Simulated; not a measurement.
# La2Rh2O3Se2, r2SCAN: a self-consistent calculation at fixed positions

Program: an electronic-structure code (development build), plane waves with its own PAW datasets. The cell is a slab in vacuum. It was generated, and needn't be a real material.

## Input

Lengths are in Å, energies in eV and positions fractional. Keys for the starting density, mixing and convergence are left out.

```yaml
crystal:
  lattice:
    - [4.003891, 0.0, 0.0]
    - [1.71143, -9.518031, 0.0]
    - [0.0, 0.0, 20.43996588]
  atoms:
    - { symbol: La, position: [0.700703, 0.632909, 0.41585197] }
    - { symbol: La, position: [0.306477, 0.407793, 0.54723311] }
    - { symbol: Rh, position: [0.976179, 0.031849, 0.58414803] }
    - { symbol: Rh, position: [0.480898, 0.037161, 0.48664921] }
    - { symbol: O, position: [0.238147, 0.510453, 0.44107665] }
    - { symbol: O, position: [0.7226, 0.535312, 0.52625682] }
    - { symbol: O, position: [0.548931, 0.059689, 0.57708843] }
    - { symbol: Se, position: [0.060094, 0.834258, 0.50429203] }
    - { symbol: Se, position: [0.957868, 0.20694, 0.45703482] }
kpoints:
  mp_grid: { grid: [5, 2, 1], shift: [0.0, 0.5, 0.0] }
magnetization:
  spin_polarized: false
scf:
  occupations: { method: fermi_dirac }
  lower_state_search: "off"
hamiltonian:
  pseudopotentials: { kind: paw }
  xc: r2scan
efield:
  axis: 3
  dipole_correction: true
basis:
  ecutwfc: 500
```

## Result

- Free energy: -38024.4480 eV per cell, -4224.9387 eV per atom (its zero depends on the PAW datasets)
- Energy extrapolated to zero smearing: -38024.3646 eV per cell
- Valence electrons: 106
- k-points at the start of the run: 5
- Spin: not polarised

Electrons near each atom are the smooth valence density's integral over a sphere (radii in Å: La 1.40, Rh 1.40, O 0.95, Se 1.40). The spheres may overlap, only waves up to 11 Å⁻¹ are summed, and the values aren't ionic charges.

| Atom | Electrons |
|---|---|
| La 1 | 8.16 |
| La 2 | 8.17 |
| Rh 3 | 16.76 |
| Rh 4 | 16.28 |
| O 5 | 5.65 |
| O 6 | 5.64 |
| O 7 | 5.86 |
| Se 8 | 14.99 |
| Se 9 | 14.96 |

Long-wave Fourier components of the smooth valence density, as its integral over the cell times exp(-iG·r), in electrons:

| h k l | d, Å | Re | Im |
|---|---|---|---|
| 0 0 1 | 20.440 | -98.7 | 2.63 |
| 0 0 2 | 10.220 | 79.2 | -3.96 |
| 0 1 0 | 9.518 | 22.8 | -7.15 |
| 0 1 1 | 8.628 | -18.7 | 16.9 |
| 0 1 -1 | 8.628 | -23.9 | -3.74 |
| 0 1 2 | 6.965 | 13.8 | -21.4 |
| 0 1 -2 | 6.965 | 20.9 | 11.7 |
| 0 0 3 | 6.813 | -53.6 | 3.14 |
| 0 1 3 | 5.540 | -10.4 | 18.4 |
| 0 1 -3 | 5.540 | -14.0 | -14.3 |
| 0 0 4 | 5.110 | 28.5 | -0.07 |
| 0 2 0 | 4.759 | 23.2 | -14.1 |
| 0 2 1 | 4.635 | -24.0 | 21.8 |
| 0 2 -1 | 4.635 | -17.5 | 1.97 |

This state isn't known to be the ground state.
